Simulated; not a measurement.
# Zn2F4, PBE: a self-consistent calculation at fixed positions

Program: an electronic-structure code (development build), plane waves with its own PAW datasets. The cell is strained, with displaced atoms. It was generated, and needn't be a real material.

## Input

Lengths are in Å, energies in eV and positions fractional. Keys for the starting density, mixing and convergence are left out.

```yaml
crystal:
  lattice:
    - [4.574051, 0.015202, 0.017418]
    - [0.015202, 4.588836, 0.005846]
    - [0.011604, 0.003894, 3.074318]
  atoms:
    - { symbol: Zn, position: [0.980948, 0.001597, 0.04718] }
    - { symbol: Zn, position: [0.493159, 0.533628, 0.498792] }
    - { symbol: F, position: [0.341852, 0.295765, 0.996759] }
    - { symbol: F, position: [0.205479, 0.80665, 0.542601] }
    - { symbol: F, position: [0.730467, 0.685109, 0.959198] }
    - { symbol: F, position: [0.806601, 0.163779, 0.489247] }
kpoints:
  mp_grid: { grid: [4, 4, 6], shift: [0.0, 0.0, 0.0] }
magnetization:
  spin_polarized: false
scf:
  occupations: { method: fermi_dirac }
  lower_state_search: "off"
hamiltonian:
  pseudopotentials: { kind: paw }
  xc: pbe
basis:
  ecutwfc: 420
```

## Result

- Free energy: -9873.0770 eV per cell, -1645.5128 eV per atom (its zero depends on the PAW datasets)
- Energy extrapolated to zero smearing: -9873.0770 eV per cell
- Valence electrons: 52
- k-points at the start of the run: 52
- Spin: not polarised

Electrons near each atom are the smooth valence density's integral over a sphere (radii in Å: Zn 1.40, F 0.96). The spheres may overlap, only waves up to 11 Å⁻¹ are summed, and the values aren't ionic charges.

| Atom | Electrons |
|---|---|
| Zn 1 | 12.29 |
| Zn 2 | 11.96 |
| F 3 | 6.75 |
| F 4 | 6.79 |
| F 5 | 6.79 |
| F 6 | 6.82 |

Long-wave Fourier components of the smooth valence density, as its integral over the cell times exp(-iG·r), in electrons:

| h k l | d, Å | Re | Im |
|---|---|---|---|
| 0 1 0 | 4.589 | 1.40 | 2.19 |
| 1 0 0 | 4.574 | -0.35 | 1.57 |
| 1 1 0 | 3.250 | 19.9 | 1.59 |
| 1 -1 0 | 3.229 | 19.8 | 1.17 |
| 0 0 1 | 3.074 | -0.34 | 0.08 |
| 1 0 1 | 2.561 | 9.31 | -0.36 |
| 0 1 1 | 2.557 | 4.71 | -4.72 |
| 0 1 -1 | 2.551 | 9.90 | 0.15 |
| 1 0 -1 | 2.543 | 7.92 | 3.91 |
| 0 2 0 | 2.294 | 1.22 | -5.00 |
| 2 0 0 | 2.287 | 0.58 | 5.94 |
| 1 1 1 | 2.241 | -14.8 | 0.37 |
| 1 -1 1 | 2.230 | 16.1 | -6.01 |
| 1 1 -1 | 2.225 | -16.4 | 4.91 |

This state isn't known to be the ground state.
